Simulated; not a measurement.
# Yb2Hg2F12, PBE: a self-consistent calculation at fixed positions

Program: an electronic-structure code (development build), plane waves with its own PAW datasets. The cell is a known structure type with other elements put in, then strained and with its atoms displaced. It was generated, and needn't be a real material.

## Input

Lengths are in Å, energies in eV and positions fractional. Keys for the starting density, mixing and convergence are left out.

```yaml
crystal:
  lattice:
    - [6.876098, -0.012352, 0.003831]
    - [-0.009808, 5.453371, 0.023576]
    - [-2.98191, 0.033996, 6.62492]
  atoms:
    - { symbol: Yb, position: [0.763539, 0.037143, 0.265191] }
    - { symbol: Yb, position: [0.252237, 0.975815, 0.747769] }
    - { symbol: Hg, position: [0.755485, 0.477252, 0.740585] }
    - { symbol: Hg, position: [0.25974, 0.513433, 0.239106] }
    - { symbol: F, position: [0.686205, 0.198798, 0.921388] }
    - { symbol: F, position: [0.819253, 0.196448, 0.587091] }
    - { symbol: F, position: [0.316572, 0.791152, 0.092256] }
    - { symbol: F, position: [0.180875, 0.805241, 0.420012] }
    - { symbol: F, position: [0.914062, 0.681176, 0.036897] }
    - { symbol: F, position: [0.588613, 0.671465, 0.468539] }
    - { symbol: F, position: [0.07649, 0.310409, 0.966504] }
    - { symbol: F, position: [0.415065, 0.313037, 0.532884] }
    - { symbol: F, position: [0.506198, 0.663004, 0.817683] }
    - { symbol: F, position: [0.964903, 0.696799, 0.672433] }
    - { symbol: F, position: [0.467461, 0.32819, 0.179091] }
    - { symbol: F, position: [0.015574, 0.317848, 0.325816] }
kpoints:
  mp_grid: { grid: [3, 4, 3], shift: [0.5, 0.5, 0.5] }
magnetization:
  spin_polarized: false
scf:
  occupations: { method: fermi_dirac }
  lower_state_search: "off"
hamiltonian:
  pseudopotentials: { kind: paw }
  xc: pbe
basis:
  ecutwfc: 420
```

## Result

- Free energy: -64913.7546 eV per cell, -4057.1097 eV per atom (its zero depends on the PAW datasets)
- Energy extrapolated to zero smearing: -64913.3334 eV per cell
- Valence electrons: 172
- k-points at the start of the run: 18
- Spin: not polarised

Electrons near each atom are the smooth valence density's integral over a sphere (radii in Å: Yb 1.40, Hg 1.40, F 0.96). The spheres may overlap, only waves up to 11 Å⁻¹ are summed, and the values aren't ionic charges.

| Atom | Electrons |
|---|---|
| Yb 1 | 21.68 |
| Yb 2 | 21.63 |
| Hg 3 | 18.59 |
| Hg 4 | 18.71 |
| F 5 | 6.64 |
| F 6 | 6.68 |
| F 7 | 6.69 |
| F 8 | 6.63 |
| F 9 | 6.59 |
| F 10 | 6.64 |
| F 11 | 6.63 |
| F 12 | 6.61 |
| F 13 | 6.64 |
| F 14 | 6.68 |
| F 15 | 6.71 |
| F 16 | 6.67 |

Long-wave Fourier components of the smooth valence density, as its integral over the cell times exp(-iG·r), in electrons:

| h k l | d, Å | Re | Im |
|---|---|---|---|
| 0 0 1 | 6.626 | -2.91 | -0.15 |
| 1 0 0 | 6.272 | 1.59 | 0.20 |
| 1 0 -1 | 5.927 | 6.68 | -3.39 |
| 0 1 0 | 5.453 | -7.28 | -2.86 |
| 0 1 1 | 4.229 | -10.1 | 1.03 |
| 0 1 -1 | 4.193 | 4.56 | -0.86 |
| 1 1 0 | 4.116 | 21.6 | -0.92 |
| 1 -1 0 | 4.115 | -13.8 | 0.27 |
| 1 -1 -1 | 4.028 | -69.7 | 3.58 |
| 1 1 -1 | 3.998 | -68.2 | 3.53 |
| 1 0 1 | 3.837 | -3.01 | -4.08 |
| 1 0 -2 | 3.602 | 4.13 | 0.73 |
| 2 0 -1 | 3.430 | -0.76 | 0.52 |
| 0 0 2 | 3.313 | -42.1 | -1.77 |

This state isn't known to be the ground state.
